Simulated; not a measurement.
# O8Zn4Sr4, BLYP: a self-consistent calculation at fixed positions

Program: an electronic-structure code (development build), plane waves with its own PAW datasets. The cell matches entry 1540012 of the Crystallography Open Database, at 0.978 times its volume per atom.

## Input

Lengths are in Å, energies in eV and positions fractional. Keys for the starting density, mixing and convergence are left out.

```yaml
crystal:
  lattice:
    - [3.325501, 0.0, 0.0]
    - [0.0, 5.797292, 0.0]
    - [0.0, 0.0, 11.286851]
  atoms:
    - { symbol: O, position: [0.25, 0.249, 0.461] }
    - { symbol: O, position: [0.75, 0.251, 0.961] }
    - { symbol: O, position: [0.75, 0.751, 0.539] }
    - { symbol: O, position: [0.25, 0.749, 0.039] }
    - { symbol: Zn, position: [0.25, 0.796, 0.631] }
    - { symbol: Zn, position: [0.75, 0.704, 0.131] }
    - { symbol: Zn, position: [0.75, 0.204, 0.369] }
    - { symbol: Zn, position: [0.25, 0.296, 0.869] }
    - { symbol: O, position: [0.25, 0.046, 0.745] }
    - { symbol: O, position: [0.75, 0.454, 0.245] }
    - { symbol: O, position: [0.75, 0.954, 0.255] }
    - { symbol: O, position: [0.25, 0.546, 0.755] }
    - { symbol: Sr, position: [0.25, 0.189, 0.131] }
    - { symbol: Sr, position: [0.75, 0.311, 0.631] }
    - { symbol: Sr, position: [0.75, 0.811, 0.869] }
    - { symbol: Sr, position: [0.25, 0.689, 0.369] }
kpoints:
  mp_grid: { grid: [5, 3, 2], shift: [0.0, 0.5, 0.0] }
magnetization:
  spin_polarized: false
scf:
  occupations: { method: fermi_dirac, width: 0.0195 }
  lower_state_search: "off"
hamiltonian:
  pseudopotentials: { kind: paw }
  xc: blyp
basis:
  ecutwfc: 420
```

## Result

- Free energy: -32109.8316 eV per cell, -2006.8645 eV per atom (its zero depends on the PAW datasets)
- Energy extrapolated to zero smearing: -32109.8316 eV per cell
- Valence electrons: 136
- k-points at the start of the run: 12
- Spin: not polarised

Electrons near each atom are the smooth valence density's integral over a sphere (radii in Å: O 0.95, Zn 1.40, Sr 1.40). The spheres may overlap, only waves up to 11 Å⁻¹ are summed, and the values aren't ionic charges.

| Atom | Electrons |
|---|---|
| O 1 | 5.67 |
| O 2 | 5.67 |
| O 3 | 5.67 |
| O 4 | 5.67 |
| Zn 5 | 11.91 |
| Zn 6 | 11.91 |
| Zn 7 | 11.91 |
| Zn 8 | 11.91 |
| O 9 | 5.73 |
| O 10 | 5.73 |
| O 11 | 5.73 |
| O 12 | 5.73 |
| Sr 13 | 8.14 |
| Sr 14 | 8.14 |
| Sr 15 | 8.14 |
| Sr 16 | 8.14 |

Long-wave Fourier components of the smooth valence density, as its integral over the cell times exp(-iG·r), in electrons:

| h k l | d, Å | Re | Im |
|---|---|---|---|
| 0 0 2 | 5.643 | -8.15 | 0.00 |
| 0 1 1 | 5.157 | -1.39 | 0.00 |
| 0 1 -1 | 5.157 | -1.39 | 0.00 |
| 0 1 2 | 4.044 | 23.0 | 0.00 |
| 0 1 -2 | 4.044 | -23.0 | 0.00 |
| 1 0 1 | 3.190 | 25.2 | 0.00 |
| 1 0 -1 | 3.190 | -25.2 | 0.00 |
| 0 1 3 | 3.156 | 3.44 | 0.00 |
| 0 1 -3 | 3.156 | 3.44 | 0.00 |
| 0 2 0 | 2.899 | -43.3 | 0.00 |
| 0 0 4 | 2.822 | -22.0 | 0.00 |
| 0 2 1 | 2.808 | -12.2 | 0.00 |
| 0 2 -1 | 2.808 | 12.2 | 0.00 |
| 1 1 1 | 2.795 | -14.8 | 0.00 |

This state isn't known to be the ground state.
